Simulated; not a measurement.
# As6V8, PBE: a self-consistent calculation at fixed positions

Program: an electronic-structure code (development build), plane waves with its own PAW datasets. The cell is strained, with displaced atoms. It was generated, and needn't be a real material.

## Input

Lengths are in Å, energies in eV and positions fractional. Keys for the starting density, mixing and convergence are left out.

```yaml
crystal:
  lattice:
    - [-0.023692, 3.38655, 0.033827]
    - [7.184015, -1.741196, -0.119065]
    - [1.896424, -0.102244, -9.060849]
  atoms:
    - { symbol: As, position: [0.071065, 0.131988, 0.722424] }
    - { symbol: As, position: [0.962648, 0.841833, 0.265217] }
    - { symbol: V, position: [0.016021, 0.016791, 0.005493] }
    - { symbol: As, position: [0.852948, 0.636745, 0.642303] }
    - { symbol: As, position: [0.146342, 0.330946, 0.362369] }
    - { symbol: V, position: [0.002524, 0.99988, 0.507818] }
    - { symbol: V, position: [0.437643, 0.884519, 0.733837] }
    - { symbol: V, position: [0.577549, 0.117361, 0.291485] }
    - { symbol: V, position: [0.223872, 0.442837, 0.82479] }
    - { symbol: V, position: [0.852337, 0.560589, 0.166873] }
    - { symbol: As, position: [0.412311, 0.699407, 0.022654] }
    - { symbol: As, position: [0.586256, 0.277757, 0.02839] }
    - { symbol: V, position: [0.686106, 0.324522, 0.565914] }
    - { symbol: V, position: [0.346588, 0.67509, 0.438842] }
kpoints:
  mp_grid: { grid: [6, 3, 2], shift: [0.5, 0.0, 0.5] }
magnetization:
  spin_polarized: false
scf:
  occupations: { method: fermi_dirac }
  lower_state_search: "off"
hamiltonian:
  pseudopotentials: { kind: paw }
  xc: pbe
basis:
  ecutwfc: 420
```

## Result

- Free energy: -52440.1352 eV per cell, -3745.7239 eV per atom (its zero depends on the PAW datasets)
- Energy extrapolated to zero smearing: -52439.8889 eV per cell
- Valence electrons: 194
- k-points at the start of the run: 18
- Spin: not polarised

Electrons near each atom are the smooth valence density's integral over a sphere (radii in Å: As 1.40, V 1.40). The spheres may overlap, only waves up to 11 Å⁻¹ are summed, and the values aren't ionic charges.

| Atom | Electrons |
|---|---|
| As 1 | 14.66 |
| As 2 | 14.54 |
| V 3 | 12.16 |
| As 4 | 14.48 |
| As 5 | 14.55 |
| V 6 | 12.49 |
| V 7 | 12.25 |
| V 8 | 12.42 |
| V 9 | 12.10 |
| V 10 | 12.60 |
| As 11 | 14.45 |
| As 12 | 14.33 |
| V 13 | 12.39 |
| V 14 | 12.33 |

Long-wave Fourier components of the smooth valence density, as its integral over the cell times exp(-iG·r), in electrons:

| h k l | d, Å | Re | Im |
|---|---|---|---|
| 0 0 1 | 9.032 | -9.19 | -3.26 |
| 0 1 0 | 6.999 | 2.91 | -1.82 |
| 0 1 1 | 6.231 | 1.00 | 2.52 |
| 0 1 -1 | 5.026 | -6.24 | 0.81 |
| 0 0 2 | 4.516 | -0.17 | -9.20 |
| 0 1 2 | 4.240 | 4.45 | 0.24 |
| 0 2 1 | 3.534 | 3.66 | 8.44 |
| 0 2 0 | 3.499 | -9.17 | -7.64 |
| 0 1 -2 | 3.465 | -16.6 | -5.91 |
| 1 -1 0 | 3.298 | 7.89 | -1.85 |
| 1 0 0 | 3.284 | 14.5 | -3.18 |
| 1 -1 -1 | 3.171 | 9.35 | -4.68 |
| 1 0 1 | 3.119 | -5.35 | -3.03 |
| 0 2 2 | 3.115 | -27.9 | -4.62 |

This state isn't known to be the ground state.
